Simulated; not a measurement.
# N2Th2, HSE06: a self-consistent calculation at fixed positions

Program: an electronic-structure code (development build), plane waves with its own PAW datasets. The cell is strained, with displaced atoms. It was generated, and needn't be a real material.

## Input

Lengths are in Å, energies in eV and positions fractional. Keys for the starting density, mixing and convergence are left out.

```yaml
crystal:
  lattice:
    - [-2.743915, 0.024584, 2.720726]
    - [2.60716, 0.074703, 2.58397]
    - [0.050119, 5.220364, 0.099288]
  atoms:
    - { symbol: "N", position: [0.012276, 0.012193, 0.511769] }
    - { symbol: "N", position: [0.493604, 0.526699, 0.004012] }
    - { symbol: Th, position: [0.990924, 0.02602, 0.990465] }
    - { symbol: Th, position: [0.506913, 0.550274, 0.485449] }
kpoints:
  mp_grid: { grid: [3, 3, 2], shift: [0, 0, 0] }
magnetization:
  spin_polarized: false
scf:
  occupations: { method: fermi_dirac, width: 0.0631 }
hamiltonian:
  pseudopotentials: { kind: paw }
  xc: hse06
basis:
  ecutwfc: 420
```

## Result

The hybrid ran on the mesh above. Its free energy and density were then corrected to a 5×5×4 mesh, by adding the change that a PBE run showed between the two meshes.

- Free energy: -27245.5925 eV per cell, -6811.3981 eV per atom (its zero depends on the PAW datasets)
- Valence electrons: 34
- k-points at the start of the run: 10
- Spin: not polarised

Electrons near each atom are the smooth valence density's integral over a sphere (radii in Å: N 1.02, Th 1.40). The spheres may overlap, only waves up to 11 Å⁻¹ are summed, and the values aren't ionic charges.

| Atom | Electrons |
|---|---|
| N 1 | 4.79 |
| N 2 | 4.79 |
| Th 3 | 8.52 |
| Th 4 | 8.53 |

Long-wave Fourier components of the smooth valence density, as its integral over the cell times exp(-iG·r), in electrons:

| h k l | d, Å | Re | Im |
|---|---|---|---|
| 0 0 1 | 5.217 | 0.03 | -0.04 |
| 1 0 0 | 3.864 | -0.01 | 0.10 |
| 0 1 0 | 3.668 | 0.24 | 1.17 |
| 1 0 1 | 3.125 | 1.04 | 1.17 |
| 1 0 -1 | 3.085 | 0.85 | -0.78 |
| 0 1 1 | 3.060 | 0.79 | -0.07 |
| 0 1 -1 | 2.945 | 0.09 | -1.76 |
| 1 -1 0 | 2.672 | 11.9 | 2.06 |
| 1 1 0 | 2.648 | 11.6 | -2.16 |
| 0 0 2 | 2.608 | 11.4 | 0.20 |
| 1 1 1 | 2.399 | 0.11 | 0.67 |
| 1 -1 -1 | 2.398 | -0.06 | 0.39 |
| 1 -1 1 | 2.359 | 0.01 | 0.54 |
| 1 1 -1 | 2.326 | 0.15 | 0.44 |

This state isn't known to be the ground state.
